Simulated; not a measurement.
# Cd2Ca2Pb2, ωPBEh: a self-consistent calculation at fixed positions

Program: an electronic-structure code (development build), plane waves with its own PAW datasets. The cell is a known structure type with other elements put in, then strained and with its atoms displaced. It was generated, and needn't be a real material.

## Input

Lengths are in Å, energies in eV and positions fractional. Keys for the starting density, mixing and convergence are left out.

```yaml
crystal:
  lattice:
    - [4.930287, 0.035622, -0.014504]
    - [-2.434294, 4.246758, 0.024986]
    - [-0.021766, 0.030732, 7.313281]
  atoms:
    - { symbol: Cd, position: [0.354867, 0.76236, 0.236589] }
    - { symbol: Cd, position: [0.692005, 0.425215, 0.751963] }
    - { symbol: Ca, position: [0.92423, 0.980812, 0.990551] }
    - { symbol: Ca, position: [0.947899, 0.96694, 0.515053] }
    - { symbol: Pb, position: [0.244379, 0.689551, 0.748939] }
    - { symbol: Pb, position: [0.746783, 0.29544, 0.223766] }
kpoints:
  mp_grid: { grid: [3, 3, 2], shift: [0, 0, 0] }
magnetization:
  spin_polarized: false
scf:
  occupations: { method: fermi_dirac }
hamiltonian:
  pseudopotentials: { kind: paw }
  xc: wpbeh
basis:
  ecutwfc: 420
```

## Result

The hybrid ran on the mesh above. Its free energy and density were then corrected to a 4×4×3 mesh, by adding the change that a PBE run showed between the two meshes.

- Free energy: -43941.4084 eV per cell, -7323.5681 eV per atom (its zero depends on the PAW datasets)
- Valence electrons: 88
- k-points at the start of the run: 10
- Spin: not polarised

Electrons near each atom are the smooth valence density's integral over a sphere (radii in Å: Cd 1.40, Ca 1.40, Pb 1.40). The spheres may overlap, only waves up to 11 Å⁻¹ are summed, and the values aren't ionic charges.

| Atom | Electrons |
|---|---|
| Cd 1 | 19.00 |
| Cd 2 | 18.99 |
| Ca 3 | 8.56 |
| Ca 4 | 8.48 |
| Pb 5 | 12.34 |
| Pb 6 | 12.40 |

Long-wave Fourier components of the smooth valence density, as the integral over the cell of the density times exp(-iG·r), in electrons:

| h k l | d, Å | Re | Im |
|---|---|---|---|
| 0 0 1 | 7.313 | 3.77 | 1.55 |
| 1 0 0 | 4.295 | -2.51 | 7.95 |
| 0 1 0 | 4.264 | -5.76 | 10.8 |
| 1 -1 0 | 4.242 | -20.5 | -3.51 |
| 1 0 -1 | 3.705 | 7.12 | -3.67 |
| 1 0 1 | 3.702 | -9.59 | 6.96 |
| 0 1 1 | 3.697 | 4.30 | -15.4 |
| 1 -1 -1 | 3.684 | -20.2 | -10.4 |
| 0 1 -1 | 3.670 | -4.99 | 13.6 |
| 0 0 2 | 3.656 | -34.6 | -5.65 |
| 1 -1 1 | 3.654 | 14.6 | 13.5 |
| 0 1 2 | 2.787 | 25.3 | -5.40 |
| 1 0 -2 | 2.786 | 21.3 | 1.56 |
| 1 0 2 | 2.783 | 21.7 | 3.25 |

This state isn't known to be the ground state.
